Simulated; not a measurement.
# Br2O2Yb2, HSE06: a self-consistent calculation at fixed positions

Program: an electronic-structure code (development build), plane waves with its own PAW datasets. The cell is a known structure type with other elements put in, at an estimated volume. It was generated, and needn't be a real material.

## Input

Lengths are in Å, energies in eV and positions fractional. Keys for the starting density, mixing and convergence are left out.

```yaml
crystal:
  lattice:
    - [3.807934, 0.0, 0.0]
    - [0.0, 3.807934, 0.0]
    - [0.0, 0.0, 7.629382]
  atoms:
    - { symbol: Br, position: [0.5, 0.0, 0.655] }
    - { symbol: Br, position: [0.0, 0.5, 0.345] }
    - { symbol: O, position: [0.0, 0.0, 0.0] }
    - { symbol: O, position: [0.5, 0.5, 0.0] }
    - { symbol: Yb, position: [0.5, 0.0, 0.1464], spin: 1.0 }
    - { symbol: Yb, position: [0.0, 0.5, 0.8536], spin: 1.0 }
kpoints:
  mp_grid: { grid: [5, 5, 3], shift: [0, 0, 0] }
magnetization:
  spin_polarized: true
scf:
  occupations: { method: fermi_dirac }
hamiltonian:
  pseudopotentials: { kind: paw }
  xc: hse06
basis:
  ecutwfc: 420
```

## Result

- Free energy: -34303.5556 eV per cell, -5717.2593 eV per atom (its zero depends on the PAW datasets)
- Energy extrapolated to zero smearing: -34303.5556 eV per cell
- Valence electrons: 74
- k-points at the start of the run: 12
- Spin: collinear
- Total spin moment of the cell: about 2.0 μB

Electrons near each atom are the smooth valence density's integral over a sphere (radii in Å: Br 1.40, O 0.95, Yb 1.40). The spheres may overlap, only waves up to 11 Å⁻¹ are summed, and the values aren't ionic charges. The spin moments are the program's own, from other spheres that don't overlap.

| Atom | Electrons | Spin moment, μB |
|---|---|---|
| Br 1 | 6.16 | 0.00 |
| Br 2 | 6.16 | 0.00 |
| O 3 | 5.83 | 0.01 |
| O 4 | 5.83 | 0.01 |
| Yb 5 | 21.99 | 0.98 |
| Yb 6 | 21.99 | 0.98 |

Long-wave Fourier components of the smooth valence density, as its integral over the cell times exp(-iG·r), in electrons:

| h k l | d, Å | Re | Im |
|---|---|---|---|
| 0 0 1 | 7.629 | 31.6 | 0.00 |
| 0 0 2 | 3.815 | -2.30 | 0.00 |
| 0 1 1 | 3.407 | 0.00 | -21.7 |
| 0 1 -1 | 3.407 | 0.00 | 21.7 |
| 1 0 1 | 3.407 | 0.00 | 21.7 |
| 1 0 -1 | 3.407 | 0.00 | -21.7 |
| 0 1 2 | 2.695 | 0.00 | -33.6 |
| 0 1 -2 | 2.695 | 0.00 | 33.6 |
| 1 0 2 | 2.695 | 0.00 | 33.6 |
| 1 0 -2 | 2.695 | 0.00 | -33.6 |
| 1 1 0 | 2.693 | -26.3 | 0.00 |
| 1 -1 0 | 2.693 | -26.3 | 0.00 |
| 0 0 3 | 2.543 | -15.3 | 0.00 |
| 1 1 1 | 2.539 | -7.33 | 0.00 |

This state isn't known to be the ground state.
